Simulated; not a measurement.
# La2Pd4Si4, a composed functional: a self-consistent calculation at fixed positions

Program: an electronic-structure code (development build), plane waves with its own PAW datasets. The cell is strained, with displaced atoms. It was generated, and needn't be a real material.

## Input

Lengths are in Å, energies in eV and positions fractional. Keys for the starting density, mixing and convergence are left out.

```yaml
crystal:
  lattice:
    - [-2.19978, 6.535427, 4.958794]
    - [4.335203, 0.003797, -0.032846]
    - [2.207373, 2.15546, -4.925561]
  atoms:
    - { symbol: La, position: [0.005985, 0.062849, 0.990423] }
    - { symbol: La, position: [0.524699, 0.017279, 0.5137] }
    - { symbol: Pd, position: [0.390332, 0.247559, 0.862424] }
    - { symbol: Pd, position: [0.890595, 0.23666, 0.379496] }
    - { symbol: Pd, position: [0.139643, 0.737098, 0.643336] }
    - { symbol: Pd, position: [0.629416, 0.689314, 0.152884] }
    - { symbol: Si, position: [0.187064, 0.367471, 0.44214] }
    - { symbol: Si, position: [0.686019, 0.348168, 0.944857] }
    - { symbol: Si, position: [0.316929, 0.646687, 0.081601] }
    - { symbol: Si, position: [0.81883, 0.599532, 0.58513] }
kpoints:
  mp_grid: { grid: [3, 5, 4], shift: [0.5, 0.0, 0.5] }
magnetization:
  spin_polarized: false
scf:
  occupations: { method: gaussian, width: 0.0479 }
  lower_state_search: "off"
hamiltonian:
  pseudopotentials: { kind: paw }
  xc: { exchange: { rpw86: 0.31, slater: 0.69 }, correlation: pbe }
basis:
  ecutwfc: 420
```

## Result

- Free energy: -42109.6712 eV per cell, -4210.9671 eV per atom (its zero depends on the PAW datasets)
- Energy extrapolated to zero smearing: -42109.6684 eV per cell
- Valence electrons: 110
- k-points at the start of the run: 30
- Spin: not polarised

Electrons near each atom are the smooth valence density's integral over a sphere (radii in Å: La 1.40, Pd 1.40, Si 1.40). The spheres may overlap, only waves up to 11 Å⁻¹ are summed, and the values aren't ionic charges.

| Atom | Electrons |
|---|---|
| La 1 | 8.22 |
| La 2 | 8.21 |
| Pd 3 | 17.48 |
| Pd 4 | 17.46 |
| Pd 5 | 17.45 |
| Pd 6 | 17.46 |
| Si 7 | 3.60 |
| Si 8 | 3.60 |
| Si 9 | 3.48 |
| Si 10 | 3.52 |

Long-wave Fourier components of the smooth valence density, as the integral over the cell of the density times exp(-iG·r), in electrons:

| h k l | d, Å | Re | Im |
|---|---|---|---|
| 1 0 0 | 7.972 | -0.67 | 0.34 |
| 0 0 1 | 5.214 | -1.89 | 1.72 |
| 1 0 -1 | 4.917 | -45.4 | -0.07 |
| 1 -1 -1 | 3.989 | 4.98 | 1.94 |
| 2 0 0 | 3.986 | 8.35 | -2.39 |
| 1 0 1 | 3.963 | 9.50 | -1.19 |
| 0 1 0 | 3.944 | 1.19 | -4.26 |
| 0 1 1 | 3.816 | -1.68 | 1.81 |
| 1 -1 0 | 3.791 | 1.21 | -0.11 |
| 2 0 -1 | 3.594 | 2.55 | 1.06 |
| 2 -1 -1 | 3.362 | -0.76 | 3.44 |
| 1 1 0 | 3.325 | 4.27 | -3.02 |
| 1 1 1 | 3.072 | -35.0 | -3.15 |
| 2 -1 0 | 3.066 | -32.7 | 14.0 |

This state isn't known to be the ground state.
